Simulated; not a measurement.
# In3Y3Ge2Ni, HSE06: a self-consistent calculation at fixed positions

Program: an electronic-structure code (development build), plane waves with its own PAW datasets. The cell is a known structure type with other elements put in, then strained and with its atoms displaced. It was generated, and needn't be a real material.

## Input

Lengths are in Å, energies in eV and positions fractional. Keys for the starting density, mixing and convergence are left out.

```yaml
crystal:
  lattice:
    - [7.499181, -0.017973, 0.003712]
    - [-0.017973, 7.523358, -0.020342]
    - [0.002221, -0.012169, 4.4918]
  atoms:
    - { symbol: In, position: [0.209087, 0.007853, 0.543899] }
    - { symbol: In, position: [0.774545, 0.757693, 0.48836] }
    - { symbol: In, position: [0.002311, 0.222337, 0.456367] }
    - { symbol: "Y", position: [0.575139, 0.957408, 0.995874] }
    - { symbol: "Y", position: [0.415852, 0.391852, 0.954966] }
    - { symbol: "Y", position: [0.992879, 0.599389, 0.025669] }
    - { symbol: Ge, position: [0.303927, 0.631972, 0.514435] }
    - { symbol: Ge, position: [0.660511, 0.340287, 0.483292] }
    - { symbol: Ni, position: [0.997011, 0.995475, 0.979605] }
kpoints:
  mp_grid: { grid: [1, 1, 2], shift: [0, 0, 0] }
magnetization:
  spin_polarized: false
scf:
  occupations: { method: gaussian, width: 0.0418 }
hamiltonian:
  pseudopotentials: { kind: paw }
  xc: hse06
basis:
  ecutwfc: 420
```

## Result

The hybrid ran on the mesh above. Its free energy and density were then corrected to a 3×3×4 mesh, by adding the change that a PBE run showed between the two meshes.

- Free energy: -42787.2776 eV per cell, -4754.1420 eV per atom (its zero depends on the PAW datasets)
- Valence electrons: 118
- k-points at the start of the run: 2
- Spin: not polarised

Electrons near each atom are the smooth valence density's integral over a sphere (radii in Å: In 1.40, Y 1.40, Ge 1.40, Ni 1.38). The spheres may overlap, only waves up to 11 Å⁻¹ are summed, and the values aren't ionic charges.

| Atom | Electrons |
|---|---|
| In 1 | 11.69 |
| In 2 | 11.52 |
| In 3 | 11.66 |
| Y 4 | 8.66 |
| Y 5 | 8.79 |
| Y 6 | 8.72 |
| Ge 7 | 12.73 |
| Ge 8 | 12.76 |
| Ni 9 | 17.43 |

Long-wave Fourier components of the smooth valence density, as its integral over the cell times exp(-iG·r), in electrons:

| h k l | d, Å | Re | Im |
|---|---|---|---|
| 0 1 0 | 7.523 | 9.72 | 0.82 |
| 1 0 0 | 7.499 | 15.3 | -0.87 |
| 1 -1 0 | 5.324 | 16.9 | -2.09 |
| 1 1 0 | 5.298 | 21.4 | 0.67 |
| 0 0 1 | 4.492 | -14.7 | 2.26 |
| 0 1 -1 | 3.866 | 15.3 | -0.37 |
| 1 0 1 | 3.855 | 13.1 | -1.51 |
| 1 0 -1 | 3.852 | 1.53 | 3.68 |
| 0 1 1 | 3.848 | 12.0 | 6.64 |
| 0 2 0 | 3.762 | 9.91 | 0.29 |
| 2 0 0 | 3.750 | 7.74 | -3.41 |
| 1 -1 1 | 3.441 | 10.2 | 4.00 |
| 1 1 -1 | 3.432 | -7.22 | 17.0 |
| 1 -1 -1 | 3.425 | 6.01 | -3.60 |

This state isn't known to be the ground state.
